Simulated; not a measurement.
# LaCo2B2, a composed functional: a self-consistent calculation at fixed positions

Program: an electronic-structure code (development build), plane waves with its own PAW datasets. The cell matches entry 1510997 of the Crystallography Open Database, at 1.040 times its volume per atom.

## Input

Lengths are in Å, energies in eV and positions fractional. Keys for the starting density, mixing and convergence are left out.

```yaml
crystal:
  lattice:
    - [0.0, 3.666405, 0.0]
    - [3.666405, 0.0, 0.0]
    - [1.833203, 1.833203, -5.179028]
  atoms:
    - { symbol: La, position: [0.0, 0.0, 0.0] }
    - { symbol: Co, position: [0.75, 0.25, 0.5] }
    - { symbol: Co, position: [0.25, 0.75, 0.5] }
    - { symbol: B, position: [0.375, 0.375, 0.25] }
    - { symbol: B, position: [0.625, 0.625, 0.75] }
kpoints:
  mp_grid: { grid: [5, 5, 4], shift: [0.0, 0.0, 0.0] }
magnetization:
  spin_polarized: false
scf:
  occupations: { method: fermi_dirac }
  lower_state_search: "off"
hamiltonian:
  pseudopotentials: { kind: paw }
  xc: { exchange: { rpw86: 0.74, rpbe: 0.26 }, correlation: lyp }
basis:
  ecutwfc: 420
```

## Result

- Free energy: -16900.2873 eV per cell, -3380.0575 eV per atom (its zero depends on the PAW datasets)
- Energy extrapolated to zero smearing: -16900.2311 eV per cell
- Valence electrons: 51
- k-points at the start of the run: 33
- Spin: not polarised

Electrons near each atom are the smooth valence density's integral over a sphere (radii in Å: La 1.40, Co 1.39, B 1.15). The spheres may overlap, only waves up to 11 Å⁻¹ are summed, and the values aren't ionic charges.

| Atom | Electrons |
|---|---|
| La 1 | 8.35 |
| Co 2 | 16.86 |
| Co 3 | 16.86 |
| B 4 | 2.65 |
| B 5 | 2.65 |

Long-wave Fourier components of the smooth valence density, as its integral over the cell times exp(-iG·r), in electrons:

| h k l | d, Å | Re | Im |
|---|---|---|---|
| 0 0 1 | 5.179 | -23.0 | 0.00 |
| 0 1 0 | 3.456 | 2.59 | 0.00 |
| 1 0 0 | 3.456 | 2.59 | 0.00 |
| 0 1 1 | 3.456 | 2.59 | 0.00 |
| 1 0 1 | 3.456 | 2.59 | 0.00 |
| 1 -1 0 | 2.592 | -18.0 | 0.00 |
| 1 1 1 | 2.592 | -18.0 | 0.00 |
| 0 0 2 | 2.590 | 23.9 | 0.00 |
| 0 1 2 | 2.514 | 4.22 | 0.00 |
| 0 1 -1 | 2.514 | 4.22 | 0.00 |
| 1 0 2 | 2.514 | 4.22 | 0.00 |
| 1 0 -1 | 2.514 | 4.22 | 0.00 |
| 1 1 0 | 2.318 | 23.8 | 0.00 |
| 1 1 2 | 2.318 | 23.8 | 0.00 |

This state isn't known to be the ground state.
